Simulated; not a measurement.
# Ga3Mg3Ce2Dy, BLYP: a self-consistent calculation at fixed positions

Program: an electronic-structure code (development build), plane waves with its own PAW datasets. The cell is a crystal's, with a point defect. It was generated, and needn't be a real material.

## Input

Lengths are in Å, energies in eV and positions fractional. Keys for the starting density, mixing and convergence are left out.

```yaml
crystal:
  lattice:
    - [3.787632, 6.541586, -0.014391]
    - [-3.655629, 6.465374, 0.080916]
    - [-0.057587, 0.023207, 4.586001]
  atoms:
    - { symbol: Ga, position: [0.973045, 0.008301, 0.963358] }
    - { symbol: Ga, position: [0.343146, 0.335702, 0.488925] }
    - { symbol: Ga, position: [0.639741, 0.664433, 0.524769] }
    - { symbol: Mg, position: [0.790798, 0.219375, 0.523458] }
    - { symbol: Mg, position: [0.237128, 0.978554, 0.497627] }
    - { symbol: Mg, position: [0.011663, 0.76631, 0.520533] }
    - { symbol: Ce, position: [0.415594, 0.551095, 0.983572] }
    - { symbol: Ce, position: [0.594922, 0.972944, 0.008867] }
    - { symbol: Dy, position: [0.965212, 0.43095, 0.007559] }
kpoints:
  mp_grid: { grid: [3, 3, 4], shift: [0.5, 0.5, 0.5] }
magnetization:
  spin_polarized: false
scf:
  occupations: { method: cold, width: 0.1089 }
  lower_state_search: "off"
hamiltonian:
  pseudopotentials: { kind: paw }
  xc: blyp
basis:
  ecutwfc: 420
```

## Result

- Free energy: -40974.8185 eV per cell, -4552.7576 eV per atom (its zero depends on the PAW datasets)
- Energy extrapolated to zero smearing: -40974.7754 eV per cell
- Valence electrons: 113
- k-points at the start of the run: 18
- Spin: not polarised

Electrons near each atom are the smooth valence density's integral over a sphere (radii in Å: Ga 1.40, Mg 1.40, Ce 1.40, Dy 1.40). The spheres may overlap, only waves up to 11 Å⁻¹ are summed, and the values aren't ionic charges.

| Atom | Electrons |
|---|---|
| Ga 1 | 12.18 |
| Ga 2 | 12.05 |
| Ga 3 | 12.12 |
| Mg 4 | 9.06 |
| Mg 5 | 8.98 |
| Mg 6 | 8.99 |
| Ce 7 | 9.33 |
| Ce 8 | 9.33 |
| Dy 9 | 17.86 |

Long-wave Fourier components of the smooth valence density, as its integral over the cell times exp(-iG·r), in electrons:

| h k l | d, Å | Re | Im |
|---|---|---|---|
| 1 0 0 | 6.516 | 10.8 | 4.69 |
| 1 1 0 | 6.502 | 1.84 | -4.43 |
| 0 1 0 | 6.402 | -4.42 | -2.10 |
| 0 0 1 | 4.585 | -4.86 | 5.29 |
| 1 0 -1 | 3.780 | 18.0 | 4.80 |
| 2 1 0 | 3.780 | 15.9 | -3.10 |
| 0 1 1 | 3.776 | -4.73 | -2.96 |
| 1 1 1 | 3.766 | -3.78 | 1.98 |
| 1 1 -1 | 3.728 | -4.62 | -7.87 |
| 1 -1 0 | 3.720 | 8.67 | 3.31 |
| 1 0 1 | 3.720 | 12.5 | 8.82 |
| 1 2 0 | 3.712 | 21.2 | 3.95 |
| 0 1 -1 | 3.680 | -0.41 | -6.48 |
| 2 0 0 | 3.258 | 13.6 | 9.35 |

This state isn't known to be the ground state.
